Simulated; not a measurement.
# Nb3Fe3Sn3, PBE: a self-consistent calculation at fixed positions

Program: an electronic-structure code (development build), plane waves with its own PAW datasets. The cell is a known structure type with other elements put in, at an estimated volume. It was generated, and needn't be a real material.

## Input

Lengths are in Å, energies in eV and positions fractional. Keys for the starting density, mixing and convergence are left out.

```yaml
crystal:
  lattice:
    - [6.777062, 0.0, 0.0]
    - [-3.388531, 5.869112, 0.0]
    - [0.0, 0.0, 3.762616]
  atoms:
    - { symbol: Nb, position: [0.582, 0.0, 0.5] }
    - { symbol: Nb, position: [0.418, 0.418, 0.5] }
    - { symbol: Nb, position: [0.0, 0.582, 0.5] }
    - { symbol: Fe, position: [0.252, 0.0, 0.0] }
    - { symbol: Fe, position: [0.748, 0.748, 0.0] }
    - { symbol: Fe, position: [0.0, 0.252, 0.0] }
    - { symbol: Sn, position: [0.3333, 0.6667, 0.0] }
    - { symbol: Sn, position: [0.6667, 0.3333, 0.0] }
    - { symbol: Sn, position: [0.0, 0.0, 0.5] }
kpoints:
  mp_grid: { grid: [3, 3, 5], shift: [0.0, 0.0, 0.5] }
magnetization:
  spin_polarized: false
scf:
  occupations: { method: fermi_dirac }
  lower_state_search: "off"
hamiltonian:
  pseudopotentials: { kind: paw }
  xc: pbe
basis:
  ecutwfc: 420
```

## Result

- Free energy: -45169.1639 eV per cell, -5018.7960 eV per atom (its zero depends on the PAW datasets)
- Energy extrapolated to zero smearing: -45168.9470 eV per cell
- Valence electrons: 129
- k-points at the start of the run: 12
- Spin: not polarised

Electrons near each atom are the smooth valence density's integral over a sphere (radii in Å: Nb 1.40, Fe 1.40, Sn 1.40). The spheres may overlap, only waves up to 11 Å⁻¹ are summed, and the values aren't ionic charges.

| Atom | Electrons |
|---|---|
| Nb 1 | 11.29 |
| Nb 2 | 11.29 |
| Nb 3 | 11.29 |
| Fe 4 | 15.82 |
| Fe 5 | 15.82 |
| Fe 6 | 15.82 |
| Sn 7 | 12.82 |
| Sn 8 | 12.82 |
| Sn 9 | 12.79 |

Long-wave Fourier components of the smooth valence density, as its integral over the cell times exp(-iG·r), in electrons:

| h k l | d, Å | Re | Im |
|---|---|---|---|
| 0 1 0 | 5.869 | 6.23 | 0.00 |
| 1 0 0 | 5.869 | 6.23 | 0.00 |
| 1 -1 0 | 5.869 | 6.22 | 0.00 |
| 0 0 1 | 3.763 | 23.0 | 0.00 |
| 1 1 0 | 3.389 | 5.05 | -10.7 |
| 1 -2 0 | 3.389 | 5.05 | -10.7 |
| 2 -1 0 | 3.389 | 5.05 | 10.7 |
| 0 1 1 | 3.168 | -0.27 | 0.00 |
| 0 1 -1 | 3.168 | -0.27 | 0.00 |
| 1 0 1 | 3.168 | -0.27 | 0.00 |
| 1 0 -1 | 3.168 | -0.27 | 0.00 |
| 1 -1 1 | 3.168 | -0.28 | 0.00 |
| 1 -1 -1 | 3.168 | -0.28 | 0.00 |
| 0 2 0 | 2.935 | 1.96 | 0.00 |

This state isn't known to be the ground state.
